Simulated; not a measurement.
# SrSnHGa, PBE: a self-consistent calculation at fixed positions

Program: an electronic-structure code (development build), plane waves with its own PAW datasets. The cell is strained, with displaced atoms. It was generated, and needn't be a real material.

## Input

Lengths are in Å, energies in eV and positions fractional. Keys for the starting density, mixing and convergence are left out.

```yaml
crystal:
  lattice:
    - [4.534812, 0.005868, 0.016013]
    - [-2.262324, 3.940549, -0.004431]
    - [0.018543, 0.004781, 5.314065]
  atoms:
    - { symbol: Sr, position: [0.991658, 0.003932, 0.008843] }
    - { symbol: Sn, position: [0.31681, 0.64744, 0.469045] }
    - { symbol: H, position: [0.651815, 0.313641, 0.934463] }
    - { symbol: Ga, position: [0.680281, 0.330996, 0.593458] }
kpoints:
  mp_grid: { grid: [5, 5, 4], shift: [0.5, 0.0, 0.5] }
magnetization:
  spin_polarized: false
scf:
  occupations: { method: gaussian, width: 0.0917 }
  lower_state_search: "off"
hamiltonian:
  pseudopotentials: { kind: paw }
  xc: pbe
basis:
  ecutwfc: 420
```

## Result

- Free energy: -13369.0475 eV per cell, -3342.2619 eV per atom (its zero depends on the PAW datasets)
- Energy extrapolated to zero smearing: -13369.0475 eV per cell
- Valence electrons: 38
- k-points at the start of the run: 50
- Spin: not polarised

Electrons near each atom are the smooth valence density's integral over a sphere (radii in Å: Sr 1.40, Sn 1.40, H 0.66, Ga 1.40). The spheres may overlap, only waves up to 11 Å⁻¹ are summed, and the values aren't ionic charges.

| Atom | Electrons |
|---|---|
| Sr 1 | 7.95 |
| Sn 2 | 12.35 |
| H 3 | 0.64 |
| Ga 4 | 12.03 |

Long-wave Fourier components of the smooth valence density, as its integral over the cell times exp(-iG·r), in electrons:

| h k l | d, Å | Re | Im |
|---|---|---|---|
| 0 0 1 | 5.314 | -12.6 | 4.00 |
| 0 1 0 | 3.943 | -5.41 | -1.92 |
| 1 0 0 | 3.936 | -3.01 | 1.18 |
| 1 -1 0 | 3.927 | -5.39 | 0.15 |
| 1 0 1 | 3.173 | 4.74 | -0.51 |
| 0 1 1 | 3.170 | 19.6 | -2.54 |
| 1 -1 1 | 3.166 | 19.0 | -3.84 |
| 0 1 -1 | 3.164 | 7.29 | 1.22 |
| 1 0 -1 | 3.152 | 17.6 | 3.33 |
| 1 -1 -1 | 3.150 | 7.12 | 1.41 |
| 0 0 2 | 2.657 | 14.3 | -5.04 |
| 1 1 0 | 2.277 | 17.1 | 1.03 |
| 1 -2 0 | 2.272 | 17.1 | -1.48 |
| 2 -1 0 | 2.267 | 17.1 | -0.45 |

This state isn't known to be the ground state.
